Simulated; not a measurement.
# Ag6Sn2, PBE: a self-consistent calculation at fixed positions

Program: an electronic-structure code (development build), plane waves with its own PAW datasets. The cell is strained, with displaced atoms. It was generated, and needn't be a real material.

## Input

Lengths are in Å, energies in eV and positions fractional. Keys for the starting density, mixing and convergence are left out.

```yaml
crystal:
  lattice:
    - [6.030681, 0.007791, 0.001614]
    - [0.00624, 4.808175, -0.005234]
    - [0.001402, -0.005676, 5.199769]
  atoms:
    - { symbol: Ag, position: [0.972171, 0.333442, 0.659061] }
    - { symbol: Ag, position: [0.503046, 0.304224, 0.643152] }
    - { symbol: Ag, position: [0.540596, 0.786118, 0.362092] }
    - { symbol: Ag, position: [0.052067, 0.71408, 0.33367] }
    - { symbol: Ag, position: [0.238789, 0.840382, 0.830449] }
    - { symbol: Ag, position: [0.754491, 0.220975, 0.148909] }
    - { symbol: Sn, position: [0.288711, 0.270787, 0.156814] }
    - { symbol: Sn, position: [0.741241, 0.746325, 0.899132] }
kpoints:
  mp_grid: { grid: [3, 4, 4], shift: [0.5, 0.0, 0.0] }
magnetization:
  spin_polarized: false
scf:
  occupations: { method: fermi_dirac }
  lower_state_search: "off"
hamiltonian:
  pseudopotentials: { kind: paw }
  xc: pbe
basis:
  ecutwfc: 420
```

## Result

- Free energy: -57590.8594 eV per cell, -7198.8574 eV per atom (its zero depends on the PAW datasets)
- Energy extrapolated to zero smearing: -57590.8180 eV per cell
- Valence electrons: 142
- k-points at the start of the run: 26
- Spin: not polarised

Electrons near each atom are the smooth valence density's integral over a sphere (radii in Å: Ag 1.40, Sn 1.40). The spheres may overlap, only waves up to 11 Å⁻¹ are summed, and the values aren't ionic charges.

| Atom | Electrons |
|---|---|
| Ag 1 | 18.12 |
| Ag 2 | 18.11 |
| Ag 3 | 18.15 |
| Ag 4 | 18.14 |
| Ag 5 | 18.08 |
| Ag 6 | 18.18 |
| Sn 7 | 12.28 |
| Sn 8 | 12.34 |

Long-wave Fourier components of the smooth valence density, as its integral over the cell times exp(-iG·r), in electrons:

| h k l | d, Å | Re | Im |
|---|---|---|---|
| 1 0 0 | 6.031 | -2.45 | 2.47 |
| 0 0 1 | 5.200 | -4.84 | -1.62 |
| 0 1 0 | 4.808 | -3.51 | 0.11 |
| 1 0 1 | 3.939 | 9.85 | 4.39 |
| 1 0 -1 | 3.937 | -4.74 | 0.96 |
| 1 1 0 | 3.764 | 3.33 | -0.38 |
| 1 -1 0 | 3.755 | -18.5 | -6.87 |
| 0 1 -1 | 3.534 | 2.35 | 2.84 |
| 0 1 1 | 3.526 | 18.8 | -4.81 |
| 1 1 -1 | 3.051 | -8.12 | -5.08 |
| 1 1 1 | 3.047 | 17.7 | 3.79 |
| 1 -1 1 | 3.047 | 13.4 | -2.05 |
| 1 -1 -1 | 3.041 | -5.62 | -3.86 |
| 2 0 0 | 3.015 | 5.12 | -8.21 |

This state isn't known to be the ground state.
